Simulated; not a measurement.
# Fe3Ir, r2SCAN: a self-consistent calculation at fixed positions

Program: an electronic-structure code (development build), plane waves with its own PAW datasets. The cell is a known structure type with other elements put in, then strained and with its atoms displaced. It was generated, and needn't be a real material.

## Input

Lengths are in Å, energies in eV and positions fractional. Keys for the starting density, mixing and convergence are left out.

```yaml
crystal:
  lattice:
    - [0.012404, 2.819093, 2.744119]
    - [2.747945, 0.046772, 2.709751]
    - [2.83864, 2.87542, -0.043923]
  atoms:
    - { symbol: Fe, position: [0.437844, 0.485012, 0.535204] }
    - { symbol: Ir, position: [0.992677, 0.995284, 0.973688] }
    - { symbol: Fe, position: [0.288522, 0.255415, 0.257651] }
    - { symbol: Fe, position: [0.794421, 0.74436, 0.749324] }
kpoints:
  mp_grid: { grid: [6, 6, 6], shift: [0.0, 0.0, 0.5] }
magnetization:
  spin_polarized: false
scf:
  occupations: { method: fermi_dirac, width: 0.0221 }
  lower_state_search: "off"
hamiltonian:
  pseudopotentials: { kind: paw }
  xc: r2scan
basis:
  ecutwfc: 500
```

## Result

- Free energy: -25401.7844 eV per cell, -6350.4461 eV per atom (its zero depends on the PAW datasets)
- Energy extrapolated to zero smearing: -25401.7758 eV per cell
- Valence electrons: 65
- k-points at the start of the run: 108
- Spin: not polarised

Electrons near each atom are the smooth valence density's integral over a sphere (radii in Å: Fe 1.40, Ir 1.40). The spheres may overlap, only waves up to 11 Å⁻¹ are summed, and the values aren't ionic charges.

| Atom | Electrons |
|---|---|
| Fe 1 | 16.65 |
| Ir 2 | 16.69 |
| Fe 3 | 16.79 |
| Fe 4 | 16.92 |

Long-wave Fourier components of the smooth valence density, as its integral over the cell times exp(-iG·r), in electrons:

| h k l | d, Å | Re | Im |
|---|---|---|---|
| 0 0 1 | 3.290 | -1.74 | 4.46 |
| 1 1 1 | 3.221 | -0.23 | -0.86 |
| 1 0 0 | 3.204 | -0.02 | -4.18 |
| 0 1 0 | 3.151 | -2.16 | -0.81 |
| 1 0 1 | 2.822 | -1.23 | 10.1 |
| 0 1 1 | 2.785 | -2.01 | 0.87 |
| 1 1 0 | 2.748 | -2.39 | 11.4 |
| 1 1 2 | 2.020 | 29.8 | -2.42 |
| 1 0 -1 | 1.984 | 28.5 | 0.18 |
| 0 1 -1 | 1.972 | 29.8 | 2.19 |
| 2 1 1 | 1.966 | 25.8 | -1.94 |
| 1 -1 0 | 1.947 | 28.8 | -1.74 |
| 1 2 1 | 1.929 | 28.1 | -0.23 |
| 1 0 2 | 1.719 | -2.84 | 1.74 |

This state isn't known to be the ground state.
